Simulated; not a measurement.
# Fe2Pt2Se4Mn2, r2SCAN: a self-consistent calculation at fixed positions

Program: an electronic-structure code (development build), plane waves with its own PAW datasets. The cell is a known structure type with other elements put in, then strained and with its atoms displaced. It was generated, and needn't be a real material.

## Input

Lengths are in Å, energies in eV and positions fractional. Keys for the starting density, mixing and convergence are left out.

```yaml
crystal:
  lattice:
    - [0.047715, 3.439776, 0.063756]
    - [5.979454, -1.641156, -0.07672]
    - [0.269927, -0.156944, -8.934906]
  atoms:
    - { symbol: Fe, position: [0.363596, 0.759951, 0.92161] }
    - { symbol: Fe, position: [0.643671, 0.232495, 0.088466] }
    - { symbol: Pt, position: [0.353315, 0.570676, 0.319265] }
    - { symbol: Pt, position: [0.661367, 0.381073, 0.7019] }
    - { symbol: Se, position: [0.104884, 0.181978, 0.747549] }
    - { symbol: Se, position: [0.972277, 0.854209, 0.256873] }
    - { symbol: Se, position: [0.334532, 0.718271, 0.559786] }
    - { symbol: Se, position: [0.63359, 0.237456, 0.441363] }
    - { symbol: Mn, position: [0.019637, 0.991842, 0.4912] }
    - { symbol: Mn, position: [0.971762, 0.966208, 0.031208] }
kpoints:
  mp_grid: { grid: [5, 3, 2], shift: [0.5, 0.0, 0.0] }
magnetization:
  spin_polarized: false
scf:
  occupations: { method: cold, width: 0.0103 }
  lower_state_search: "off"
hamiltonian:
  pseudopotentials: { kind: paw }
  xc: r2scan
basis:
  ecutwfc: 500
```

## Result

- Free energy: -63753.9607 eV per cell, -6375.3961 eV per atom (its zero depends on the PAW datasets)
- Energy extrapolated to zero smearing: -63753.9609 eV per cell
- Valence electrons: 162
- k-points at the start of the run: 16
- Spin: not polarised

Electrons near each atom are the smooth valence density's integral over a sphere (radii in Å: Fe 1.40, Pt 1.40, Se 1.40, Mn 1.40). The spheres may overlap, only waves up to 11 Å⁻¹ are summed, and the values aren't ionic charges.

| Atom | Electrons |
|---|---|
| Fe 1 | 15.20 |
| Fe 2 | 15.18 |
| Pt 3 | 17.07 |
| Pt 4 | 17.59 |
| Se 5 | 16.03 |
| Se 6 | 15.54 |
| Se 7 | 15.30 |
| Se 8 | 15.32 |
| Mn 9 | 15.13 |
| Mn 10 | 14.99 |

Long-wave Fourier components of the smooth valence density, as its integral over the cell times exp(-iG·r), in electrons:

| h k l | d, Å | Re | Im |
|---|---|---|---|
| 0 0 1 | 8.928 | -15.1 | -3.51 |
| 0 1 0 | 5.997 | 16.6 | -2.19 |
| 0 1 1 | 5.069 | 27.1 | -3.05 |
| 0 1 -1 | 4.892 | -3.87 | 8.54 |
| 0 0 2 | 4.464 | 10.0 | -0.92 |
| 0 1 2 | 3.649 | 9.97 | 4.70 |
| 0 1 -2 | 3.517 | 38.5 | 13.2 |
| 1 0 0 | 3.329 | -0.03 | -4.90 |
| 1 -1 0 | 3.280 | 3.23 | -3.10 |
| 1 0 -1 | 3.145 | -4.14 | 8.92 |
| 1 -1 -1 | 3.125 | 2.37 | 4.93 |
| 1 0 1 | 3.094 | 10.1 | 1.82 |
| 1 -1 1 | 3.034 | -5.64 | -3.23 |
| 0 2 0 | 2.999 | -25.7 | 2.97 |

This state isn't known to be the ground state.
